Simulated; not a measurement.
# Sb6S4, PBE: a self-consistent calculation at fixed positions

Program: an electronic-structure code (development build), plane waves with its own PAW datasets. The cell is a known structure type with other elements put in, then strained and with its atoms displaced. It was generated, and needn't be a real material.

## Input

Lengths are in Å, energies in eV and positions fractional. Keys for the starting density, mixing and convergence are left out.

```yaml
crystal:
  lattice:
    - [-0.058103, 3.999206, 0.026935]
    - [5.392868, -2.078487, 0.039127]
    - [-0.186651, 1.923438, -11.652514]
  atoms:
    - { symbol: Sb, position: [0.92957, 0.738067, 0.821997] }
    - { symbol: Sb, position: [0.038849, 0.296375, 0.165062] }
    - { symbol: Sb, position: [0.837443, 0.221263, 0.605262] }
    - { symbol: Sb, position: [0.191727, 0.765858, 0.405197] }
    - { symbol: Sb, position: [0.424045, 0.776016, 0.988491] }
    - { symbol: Sb, position: [0.595122, 0.227328, 0.008914] }
    - { symbol: S, position: [0.233791, 0.200204, 0.757022] }
    - { symbol: S, position: [0.782707, 0.784874, 0.24415] }
    - { symbol: S, position: [0.593101, 0.766367, 0.605941] }
    - { symbol: S, position: [0.409938, 0.203276, 0.409105] }
kpoints:
  mp_grid: { grid: [5, 4, 2], shift: [0.5, 0.0, 0.0] }
magnetization:
  spin_polarized: false
scf:
  occupations: { method: fermi_dirac }
  lower_state_search: "off"
hamiltonian:
  pseudopotentials: { kind: paw }
  xc: pbe
basis:
  ecutwfc: 420
```

## Result

- Free energy: -42514.4584 eV per cell, -4251.4458 eV per atom (its zero depends on the PAW datasets)
- Energy extrapolated to zero smearing: -42514.4497 eV per cell
- Valence electrons: 114
- k-points at the start of the run: 22
- Spin: not polarised

Electrons near each atom are the smooth valence density's integral over a sphere (radii in Å: Sb 1.40, S 1.32). The spheres may overlap, only waves up to 11 Å⁻¹ are summed, and the values aren't ionic charges.

| Atom | Electrons |
|---|---|
| Sb 1 | 13.05 |
| Sb 2 | 13.02 |
| Sb 3 | 12.91 |
| Sb 4 | 12.94 |
| Sb 5 | 13.35 |
| Sb 6 | 13.38 |
| S 7 | 5.26 |
| S 8 | 5.16 |
| S 9 | 5.26 |
| S 10 | 5.29 |

Long-wave Fourier components of the smooth valence density, as its integral over the cell times exp(-iG·r), in electrons:

| h k l | d, Å | Re | Im |
|---|---|---|---|
| 0 0 1 | 11.663 | 10.2 | 1.96 |
| 0 0 2 | 5.832 | 12.5 | -1.44 |
| 0 1 0 | 5.361 | 6.91 | 0.89 |
| 0 1 -1 | 4.915 | 2.28 | -3.94 |
| 0 1 1 | 4.828 | -7.27 | 1.63 |
| 0 1 -2 | 3.994 | 37.3 | -3.06 |
| 0 1 2 | 3.901 | -27.5 | 0.80 |
| 0 0 3 | 3.888 | 7.61 | -2.92 |
| 1 -1 0 | 3.736 | -17.3 | 2.59 |
| 1 -1 1 | 3.731 | 6.78 | 4.98 |
| 1 0 0 | 3.676 | 5.76 | 2.14 |
| 1 0 1 | 3.652 | -22.3 | 3.01 |
| 1 -1 -1 | 3.408 | -6.41 | -3.80 |
| 1 -1 2 | 3.395 | 4.66 | 2.85 |

This state isn't known to be the ground state.
